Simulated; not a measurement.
# Hg3Se3, r2SCAN: a self-consistent calculation at fixed positions

Program: an electronic-structure code (development build), plane waves with its own PAW datasets. The cell is a known structure type with other elements put in, at an estimated volume. It was generated, and needn't be a real material.

## Input

Lengths are in Å, energies in eV and positions fractional. Keys for the starting density, mixing and convergence are left out.

```yaml
crystal:
  lattice:
    - [4.302551, 0.0, 0.0]
    - [-2.151275, 3.726123, 0.0]
    - [0.0, 0.0, 9.859581]
  atoms:
    - { symbol: Hg, position: [0.33333, 0.33333, 0.0] }
    - { symbol: Hg, position: [0.66667, 0.0, 0.66667] }
    - { symbol: Hg, position: [0.0, 0.66667, 0.33333] }
    - { symbol: Se, position: [0.33333, 0.33333, 0.5] }
    - { symbol: Se, position: [0.66667, 0.0, 0.16667] }
    - { symbol: Se, position: [0.0, 0.66667, 0.83333] }
kpoints:
  mp_grid: { grid: [5, 5, 2], shift: [0.0, 0.0, 0.0] }
magnetization:
  spin_polarized: false
scf:
  occupations: { method: gaussian, width: 0.0527 }
  lower_state_search: "off"
hamiltonian:
  pseudopotentials: { kind: paw }
  xc: r2scan
basis:
  ecutwfc: 500
```

## Result

- Free energy: -57918.1993 eV per cell, -9653.0332 eV per atom (its zero depends on the PAW datasets)
- Energy extrapolated to zero smearing: -57918.1957 eV per cell
- Valence electrons: 108
- k-points at the start of the run: 10
- Spin: not polarised

Electrons near each atom are the smooth valence density's integral over a sphere (radii in Å: Hg 1.40, Se 1.40). The spheres may overlap, only waves up to 11 Å⁻¹ are summed, and the values aren't ionic charges.

| Atom | Electrons |
|---|---|
| Hg 1 | 18.39 |
| Hg 2 | 18.39 |
| Hg 3 | 18.39 |
| Se 4 | 14.86 |
| Se 5 | 14.86 |
| Se 6 | 14.86 |

Long-wave Fourier components of the smooth valence density, as the integral over the cell of the density times exp(-iG·r), in electrons:

| h k l | d, Å | Re | Im |
|---|---|---|---|
| 0 1 -1 | 3.486 | -3.07 | -5.32 |
| 1 0 1 | 3.486 | -3.07 | -5.32 |
| 1 -1 -1 | 3.486 | 6.14 | 0.00 |
| 0 0 3 | 3.287 | 5.75 | 0.00 |
| 0 1 2 | 2.973 | -34.8 | -60.2 |
| 1 0 -2 | 2.973 | -34.8 | -60.2 |
| 1 -1 2 | 2.973 | 69.5 | 0.00 |
| 1 1 0 | 2.151 | -25.6 | 44.3 |
| 2 -1 0 | 2.151 | -25.6 | -44.3 |
| 1 -2 0 | 2.151 | -25.6 | 44.3 |
| 0 1 -4 | 2.056 | -24.2 | -41.9 |
| 1 0 4 | 2.056 | -24.2 | -41.9 |
| 1 -1 -4 | 2.056 | 48.4 | 0.00 |
| 0 2 1 | 1.831 | 0.49 | -0.84 |

This state isn't known to be the ground state.
